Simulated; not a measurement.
# Rh6As4Ca, r2SCAN +U: a self-consistent calculation at fixed positions

Program: an electronic-structure code (development build), plane waves with its own PAW datasets. The cell is a crystal's, with a point defect. It was generated, and needn't be a real material.

## Input

Lengths are in Å, energies in eV and positions fractional. Keys for the starting density, mixing and convergence are left out.

```yaml
crystal:
  lattice:
    - [7.153621, 0.040555, 0.017039]
    - [-3.541689, 6.253077, -0.101804]
    - [0.008885, -0.056169, 3.752577]
  atoms:
    - { symbol: Rh, position: [0.515866, 0.467101, 0.992419] }
    - { symbol: As, position: [0.931807, 0.459486, 0.972767] }
    - { symbol: Rh, position: [0.532328, 0.057663, 0.977435] }
    - { symbol: Ca, position: [0.999266, 0.99854, 0.009892] }
    - { symbol: As, position: [0.829154, 0.214874, 0.469316] }
    - { symbol: As, position: [0.403968, 0.20145, 0.509294] }
    - { symbol: As, position: [0.814416, 0.618758, 0.490299] }
    - { symbol: Rh, position: [0.33982, 0.678897, 0.983213] }
    - { symbol: Rh, position: [0.217523, 0.793839, 0.507479] }
    - { symbol: Rh, position: [0.610987, 0.80509, 0.511974] }
    - { symbol: Rh, position: [0.229787, 0.418089, 0.488631] }
kpoints:
  mp_grid: { grid: [3, 3, 5], shift: [0.0, 0.5, 0.0] }
magnetization:
  spin_polarized: false
scf:
  occupations: { method: cold, width: 0.0279 }
  lower_state_search: "off"
hamiltonian:
  pseudopotentials: { kind: paw }
  xc: r2scan
  hubbard:
    projectors: all-electron-ortho-atomic
    sites: [{ species: Rh, l: d, u_eff: 3.49 }]
basis:
  ecutwfc: 500
```

## Result

- Free energy: -59757.7235 eV per cell, -5432.5203 eV per atom (its zero depends on the PAW datasets)
- Energy extrapolated to zero smearing: -59757.7231 eV per cell
- Valence electrons: 172
- k-points at the start of the run: 23
- Spin: not polarised

Electrons near each atom are the smooth valence density's integral over a sphere (radii in Å: Rh 1.40, As 1.40, Ca 1.40). The spheres may overlap, only waves up to 11 Å⁻¹ are summed, and the values aren't ionic charges.

| Atom | Electrons |
|---|---|
| Rh 1 | 16.62 |
| As 2 | 14.33 |
| Rh 3 | 16.61 |
| Ca 4 | 8.50 |
| As 5 | 14.45 |
| As 6 | 14.44 |
| As 7 | 14.41 |
| Rh 8 | 17.12 |
| Rh 9 | 16.70 |
| Rh 10 | 16.61 |
| Rh 11 | 16.70 |

Eigenvalues of the Hubbard occupation matrices (for one spin):

- Rh 1 4d: 0.75 0.80 0.83 0.90 0.95
- Rh 3 4d: 0.75 0.80 0.86 0.89 0.95
- Rh 8 4d: 0.73 0.79 0.85 0.88 0.90
- Rh 9 4d: 0.79 0.81 0.84 0.91 0.92
- Rh 10 4d: 0.75 0.85 0.89 0.89 0.91
- Rh 11 4d: 0.78 0.80 0.88 0.90 0.91

Long-wave Fourier components of the smooth valence density, as its integral over the cell times exp(-iG·r), in electrons:

| h k l | d, Å | Re | Im |
|---|---|---|---|
| 0 1 0 | 6.271 | -18.6 | 6.52 |
| 1 0 0 | 6.244 | -23.5 | -6.28 |
| 1 -1 0 | 6.183 | -17.5 | 8.17 |
| 0 0 1 | 3.751 | -16.3 | 3.65 |
| 1 1 0 | 3.627 | -2.25 | 1.61 |
| 1 -2 0 | 3.592 | -5.22 | 0.12 |
| 2 -1 0 | 3.577 | -4.14 | 0.53 |
| 0 1 -1 | 3.263 | -1.75 | -1.59 |
| 1 -1 1 | 3.235 | -6.33 | -3.18 |
| 1 0 -1 | 3.231 | -10.6 | 4.46 |
| 1 0 1 | 3.201 | -6.96 | -3.32 |
| 1 -1 -1 | 3.180 | -8.71 | 2.51 |
| 0 1 1 | 3.178 | -6.96 | -2.09 |
| 0 2 0 | 3.135 | -2.99 | -4.38 |

This state isn't known to be the ground state.
